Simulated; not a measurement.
# Ru2LuB2, r2SCAN: a self-consistent calculation at fixed positions

Program: an electronic-structure code (development build), plane waves with its own PAW datasets. The cell is a known structure type with other elements put in, at an estimated volume. It was generated, and needn't be a real material.

## Input

Lengths are in Å, energies in eV and positions fractional. Keys for the starting density, mixing and convergence are left out.

```yaml
crystal:
  lattice:
    - [0.0, 3.77426614, 0.0]
    - [3.77426614, 0.0, 0.0]
    - [1.88713307, 1.88713307, -4.37619259]
  atoms:
    - { symbol: Ru, position: [0.75, 0.25, 0.5] }
    - { symbol: Ru, position: [0.25, 0.75, 0.5] }
    - { symbol: Lu, position: [0.0, 0.0, 0.0] }
    - { symbol: B, position: [0.371, 0.371, 0.258] }
    - { symbol: B, position: [0.629, 0.629, 0.742] }
kpoints:
  mp_grid: { grid: [5, 5, 4], shift: [0.5, 0.5, 0.5] }
magnetization:
  spin_polarized: false
scf:
  occupations: { method: fermi_dirac, width: 0.0583 }
  lower_state_search: "off"
hamiltonian:
  pseudopotentials: { kind: paw }
  xc: r2scan
basis:
  ecutwfc: 500
```

## Result

- Free energy: -26840.5875 eV per cell, -5368.1175 eV per atom (its zero depends on the PAW datasets)
- Energy extrapolated to zero smearing: -26840.5718 eV per cell
- Valence electrons: 63
- k-points at the start of the run: 30
- Spin: not polarised

Electrons near each atom are the smooth valence density's integral over a sphere (radii in Å: Ru 1.40, Lu 1.40, B 1.15). The spheres may overlap, only waves up to 11 Å⁻¹ are summed, and the values aren't ionic charges.

| Atom | Electrons |
|---|---|
| Ru 1 | 15.80 |
| Ru 2 | 15.80 |
| Lu 3 | 23.03 |
| B 4 | 3.04 |
| B 5 | 3.04 |

Long-wave Fourier components of the smooth valence density, as the integral over the cell of the density times exp(-iG·r), in electrons:

| h k l | d, Å | Re | Im |
|---|---|---|---|
| 0 0 1 | 4.376 | -4.79 | 0.00 |
| 0 1 0 | 3.466 | 16.3 | 0.00 |
| 0 1 1 | 3.466 | 16.3 | 0.00 |
| 1 0 0 | 3.466 | 16.3 | 0.00 |
| 1 0 1 | 3.466 | 16.3 | 0.00 |
| 1 1 1 | 2.669 | 0.99 | 0.00 |
| 1 -1 0 | 2.669 | 0.99 | 0.00 |
| 0 1 2 | 2.308 | 15.6 | 0.00 |
| 0 1 -1 | 2.308 | 15.6 | 0.00 |
| 1 0 2 | 2.308 | 15.6 | 0.00 |
| 1 0 -1 | 2.308 | 15.6 | 0.00 |
| 1 1 0 | 2.279 | 28.1 | 0.00 |
| 1 1 2 | 2.279 | 28.1 | 0.00 |
| 1 -1 1 | 2.279 | 28.1 | 0.00 |

This state isn't known to be the ground state.
